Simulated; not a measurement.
# P2K4Be, r2SCAN: a self-consistent calculation at fixed positions

Program: an electronic-structure code (development build), plane waves with its own PAW datasets. The cell matches entry 8104383 of the Crystallography Open Database, at 1.030 times its volume per atom.

## Input

Lengths are in Å, energies in eV and positions fractional. Keys for the starting density, mixing and convergence are left out.

```yaml
crystal:
  lattice:
    - [5.644241, 0.0, 0.0]
    - [-2.82212, 4.888056, 0.0]
    - [0.0, -3.258701, 8.461644]
  atoms:
    - { symbol: P, position: [0.07885, 0.1577, 0.23655] }
    - { symbol: P, position: [0.92115, 0.8423, 0.76345] }
    - { symbol: K, position: [0.37662, 0.75324, 0.12986] }
    - { symbol: K, position: [0.62338, 0.24676, 0.87014] }
    - { symbol: K, position: [0.20862, 0.41724, 0.62586] }
    - { symbol: K, position: [0.79138, 0.58276, 0.37414] }
    - { symbol: Be, position: [0.0, 0.0, 0.0] }
kpoints:
  mp_grid: { grid: [4, 4, 2], shift: [0.0, 0.0, 0.5] }
magnetization:
  spin_polarized: false
scf:
  occupations: { method: fermi_dirac, width: 0.0787 }
  lower_state_search: "off"
hamiltonian:
  pseudopotentials: { kind: paw }
  xc: r2scan
basis:
  ecutwfc: 500
```

## Result

- Free energy: -7785.1978 eV per cell, -1112.1711 eV per atom (its zero depends on the PAW datasets)
- Energy extrapolated to zero smearing: -7785.1978 eV per cell
- Valence electrons: 48
- k-points at the start of the run: 10
- Spin: not polarised

Electrons near each atom are the smooth valence density's integral over a sphere (radii in Å: P 1.39, K 1.40, Be 1.31). The spheres may overlap, only waves up to 11 Å⁻¹ are summed, and the values aren't ionic charges.

| Atom | Electrons |
|---|---|
| P 1 | 4.45 |
| P 2 | 4.45 |
| K 3 | 7.84 |
| K 4 | 7.84 |
| K 5 | 7.83 |
| K 6 | 7.83 |
| Be 7 | 2.13 |

Long-wave Fourier components of the smooth valence density, as its integral over the cell times exp(-iG·r), in electrons:

| h k l | d, Å | Re | Im |
|---|---|---|---|
| 0 0 1 | 8.462 | 2.22 | 0.00 |
| 1 0 0 | 4.800 | 1.52 | 0.00 |
| 1 -1 0 | 4.800 | 1.52 | 0.00 |
| 0 1 -1 | 4.800 | 1.52 | 0.00 |
| 1 -1 1 | 4.561 | -6.31 | 0.00 |
| 0 1 0 | 4.561 | -6.31 | 0.00 |
| 1 0 -1 | 4.561 | -6.31 | 0.00 |
| 0 0 2 | 4.231 | -6.54 | 0.00 |
| 1 0 1 | 3.873 | -7.47 | 0.00 |
| 0 1 -2 | 3.873 | -7.47 | 0.00 |
| 1 -1 -1 | 3.873 | -7.47 | 0.00 |
| 1 0 -2 | 3.521 | 16.4 | 0.00 |
| 0 1 1 | 3.521 | 16.4 | 0.00 |
| 1 -1 2 | 3.521 | 16.4 | 0.00 |

This state isn't known to be the ground state.
